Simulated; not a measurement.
# Sr2CuO3, a composed functional: a self-consistent calculation at fixed positions

Program: an electronic-structure code (development build), plane waves with its own PAW datasets. The cell is a known structure type with other elements put in, at an estimated volume. It was generated, and needn't be a real material.

## Input

Lengths are in Å, energies in eV and positions fractional. Keys for the starting density, mixing and convergence are left out.

```yaml
crystal:
  lattice:
    - [0.0, 3.51679349, 0.0]
    - [3.93952364, 0.0, 0.0]
    - [1.96976182, 1.75839724, -6.37071525]
  atoms:
    - { symbol: Sr, position: [0.355, 0.355, 0.29], spin: 0.0 }
    - { symbol: Sr, position: [0.645, 0.645, 0.71], spin: 0.0 }
    - { symbol: Cu, position: [0.0, 0.0, 0.0], spin: 1.0 }
    - { symbol: O, position: [0.0, 0.5, 0.0], spin: 0.0 }
    - { symbol: O, position: [0.16, 0.16, 0.68], spin: 0.0 }
    - { symbol: O, position: [0.84, 0.84, 0.32], spin: 0.0 }
kpoints:
  mp_grid: { grid: [5, 5, 3], shift: [0, 0, 0] }
magnetization:
  spin_polarized: true
scf:
  occupations: { method: fermi_dirac }
hamiltonian:
  pseudopotentials: { kind: paw }
  xc:
    exchange: pbe
    correlation: pbe
    exx: { coeff: 0.264, omega: 0.147 }
basis:
  ecutwfc: 420
```

## Result

- Free energy: -15424.6170 eV per cell, -2570.7695 eV per atom (its zero depends on the PAW datasets)
- Energy extrapolated to zero smearing: -15424.6169 eV per cell
- Valence electrons: 57
- k-points at the start of the run: 38
- Spin: collinear
- Total spin moment of the cell: about 1.0 μB

Electrons near each atom are the smooth valence density's integral over a sphere (radii in Å: Sr 1.40, Cu 1.40, O 0.95). The spheres may overlap, only waves up to 11 Å⁻¹ are summed, and the values aren't ionic charges. The spin moments are the program's own, from other spheres that don't overlap.

| Atom | Electrons | Spin moment, μB |
|---|---|---|
| Sr 1 | 8.12 | 0.00 |
| Sr 2 | 8.12 | 0.00 |
| Cu 3 | 18.82 | 0.69 |
| O 4 | 5.74 | 0.12 |
| O 5 | 5.66 | 0.10 |
| O 6 | 5.66 | 0.10 |

Long-wave Fourier components of the smooth valence density, as its integral over the cell times exp(-iG·r), in electrons:

| h k l | d, Å | Re | Im |
|---|---|---|---|
| 0 0 1 | 6.371 | 14.4 | 0.00 |
| 0 1 0 | 3.764 | 8.83 | 0.00 |
| 0 1 1 | 3.764 | 8.83 | 0.00 |
| 1 0 0 | 3.390 | 18.9 | 0.00 |
| 1 0 1 | 3.390 | 18.9 | 0.00 |
| 0 0 2 | 3.185 | 4.54 | 0.00 |
| 0 1 2 | 2.888 | 8.97 | 0.00 |
| 0 1 -1 | 2.888 | 8.97 | 0.00 |
| 1 0 2 | 2.709 | 17.1 | 0.00 |
| 1 0 -1 | 2.709 | 17.1 | 0.00 |
| 1 -1 0 | 2.623 | 25.5 | 0.00 |
| 1 1 1 | 2.623 | 25.5 | 0.00 |
| 1 1 0 | 2.426 | 4.13 | 0.00 |
| 1 1 2 | 2.426 | 4.13 | 0.00 |

This state isn't known to be the ground state.
